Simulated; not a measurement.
# Ho8HF2Na, PBE: a self-consistent calculation at fixed positions

Program: an electronic-structure code (development build), plane waves with its own PAW datasets. The cell is a stack of two films. It was generated, and needn't be a real material.

## Input

Lengths are in Å, energies in eV and positions fractional. Keys for the starting density, mixing and convergence are left out.

```yaml
crystal:
  lattice:
    - [3.480671, 0.029877, 0.047128]
    - [1.766207, 2.973111, 0.020596]
    - [0.372294, -0.027072, 27.549944]
  atoms:
    - { symbol: Ho, position: [0.64551, 0.550237, 0.049959] }
    - { symbol: Ho, position: [0.625184, 0.576447, 0.261189] }
    - { symbol: Ho, position: [0.617312, 0.592551, 0.466203] }
    - { symbol: Ho, position: [0.637414, 0.573509, 0.672854] }
    - { symbol: Ho, position: [0.948179, 0.897498, 0.154128] }
    - { symbol: Ho, position: [0.957537, 0.918519, 0.361292] }
    - { symbol: Ho, position: [0.942288, 0.915793, 0.573749] }
    - { symbol: Ho, position: [0.970576, 0.910836, 0.778024] }
    - { symbol: H, position: [0.87477, 0.405286, 0.973838] }
    - { symbol: F, position: [0.867885, 0.410153, 0.934133] }
    - { symbol: F, position: [0.228387, 0.718083, 0.854489] }
    - { symbol: Na, position: [0.562945, 0.056449, 0.893396] }
kpoints:
  mp_grid: { grid: [6, 6, 1], shift: [0.0, 0.5, 0.0] }
magnetization:
  spin_polarized: false
scf:
  occupations: { method: fermi_dirac }
  lower_state_search: "off"
hamiltonian:
  pseudopotentials: { kind: paw }
  xc: pbe
basis:
  ecutwfc: 420
```

## Result

- Free energy: -93657.1884 eV per cell, -7804.7657 eV per atom (its zero depends on the PAW datasets)
- Energy extrapolated to zero smearing: -93654.5780 eV per cell
- Valence electrons: 192
- k-points at the start of the run: 18
- Spin: not polarised

Electrons near each atom are the smooth valence density's integral over a sphere (radii in Å: Ho 1.40, H 0.66, F 0.96, Na 1.40). The spheres may overlap, only waves up to 11 Å⁻¹ are summed, and the values aren't ionic charges.

| Atom | Electrons |
|---|---|
| Ho 1 | 19.02 |
| Ho 2 | 19.02 |
| Ho 3 | 19.00 |
| Ho 4 | 19.03 |
| Ho 5 | 19.00 |
| Ho 6 | 19.02 |
| Ho 7 | 19.02 |
| Ho 8 | 19.02 |
| H 9 | 0.77 |
| F 10 | 6.76 |
| F 11 | 6.71 |
| Na 12 | 8.49 |

Long-wave Fourier components of the smooth valence density, as its integral over the cell times exp(-iG·r), in electrons:

| h k l | d, Å | Re | Im |
|---|---|---|---|
| 0 0 1 | 27.542 | -9.71 | -2.43 |
| 0 0 2 | 13.771 | -8.52 | -5.17 |
| 0 0 3 | 9.181 | -3.00 | -5.63 |
| 0 0 4 | 6.886 | -6.15 | -7.93 |
| 0 0 5 | 5.508 | -3.51 | -6.49 |
| 0 0 6 | 4.590 | -5.16 | -1.09 |
| 0 0 7 | 3.935 | -7.66 | -15.6 |
| 0 0 8 | 3.443 | -7.53 | -24.9 |
| 0 0 9 | 3.060 | 6.67 | -66.5 |
| 1 1 0 | 3.022 | 50.4 | -11.1 |
| 1 1 1 | 3.011 | -17.4 | -3.31 |
| 1 1 -1 | 2.997 | -2.86 | 1.91 |
| 1 0 0 | 2.977 | 13.8 | 56.0 |
| 1 0 1 | 2.967 | 4.42 | -2.16 |

This state isn't known to be the ground state.
